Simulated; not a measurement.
# Cl2Sb2Si2, PBE: a self-consistent calculation at fixed positions

Program: an electronic-structure code (development build), plane waves with its own PAW datasets. The cell is a known structure type with other elements put in, then strained and with its atoms displaced. It was generated, and needn't be a real material.

## Input

Lengths are in Å, energies in eV and positions fractional. Keys for the starting density, mixing and convergence are left out.

```yaml
crystal:
  lattice:
    - [4.304145, 0.020857, -0.02173]
    - [0.020857, 4.446391, -0.082469]
    - [-0.038123, -0.144682, 7.955136]
  atoms:
    - { symbol: Cl, position: [0.994327, 0.536735, 0.642002] }
    - { symbol: Cl, position: [0.53413, 0.044777, 0.341263] }
    - { symbol: Sb, position: [0.02169, 0.485191, 0.18505] }
    - { symbol: Sb, position: [0.490471, 0.945998, 0.799037] }
    - { symbol: Si, position: [0.970847, 0.951585, 0.994701] }
    - { symbol: Si, position: [0.611452, 0.503432, 0.985568] }
kpoints:
  mp_grid: { grid: [4, 4, 3], shift: [0.5, 0.5, 0.0] }
magnetization:
  spin_polarized: false
scf:
  occupations: { method: fermi_dirac, width: 0.0203 }
  lower_state_search: "off"
hamiltonian:
  pseudopotentials: { kind: paw }
  xc: pbe
basis:
  ecutwfc: 420
```

## Result

- Free energy: -16398.6253 eV per cell, -2733.1042 eV per atom (its zero depends on the PAW datasets)
- Energy extrapolated to zero smearing: -16398.6247 eV per cell
- Valence electrons: 52
- k-points at the start of the run: 24
- Spin: not polarised

Electrons near each atom are the smooth valence density's integral over a sphere (radii in Å: Cl 1.28, Sb 1.40, Si 1.40). The spheres may overlap, only waves up to 11 Å⁻¹ are summed, and the values aren't ionic charges.

| Atom | Electrons |
|---|---|
| Cl 1 | 6.10 |
| Cl 2 | 6.10 |
| Sb 3 | 13.10 |
| Sb 4 | 13.06 |
| Si 5 | 3.29 |
| Si 6 | 3.38 |

Long-wave Fourier components of the smooth valence density, as its integral over the cell times exp(-iG·r), in electrons:

| h k l | d, Å | Re | Im |
|---|---|---|---|
| 0 0 1 | 7.951 | 8.52 | 0.46 |
| 0 1 0 | 4.444 | -0.73 | 3.16 |
| 1 0 0 | 4.304 | 0.46 | 0.81 |
| 0 0 2 | 3.975 | -15.2 | -1.44 |
| 0 1 -1 | 3.941 | 5.40 | -10.4 |
| 0 1 1 | 3.820 | -6.95 | 12.9 |
| 1 0 -1 | 3.800 | 1.02 | 12.1 |
| 1 0 1 | 3.770 | 0.79 | -12.0 |
| 1 1 0 | 3.106 | -22.4 | -0.90 |
| 1 -1 0 | 3.077 | -22.6 | 2.48 |
| 0 1 -2 | 3.018 | -0.80 | -19.0 |
| 1 0 -2 | 2.934 | 3.27 | 19.5 |
| 1 1 -1 | 2.926 | -5.12 | -2.72 |
| 0 1 2 | 2.910 | -2.17 | 15.9 |

This state isn't known to be the ground state.
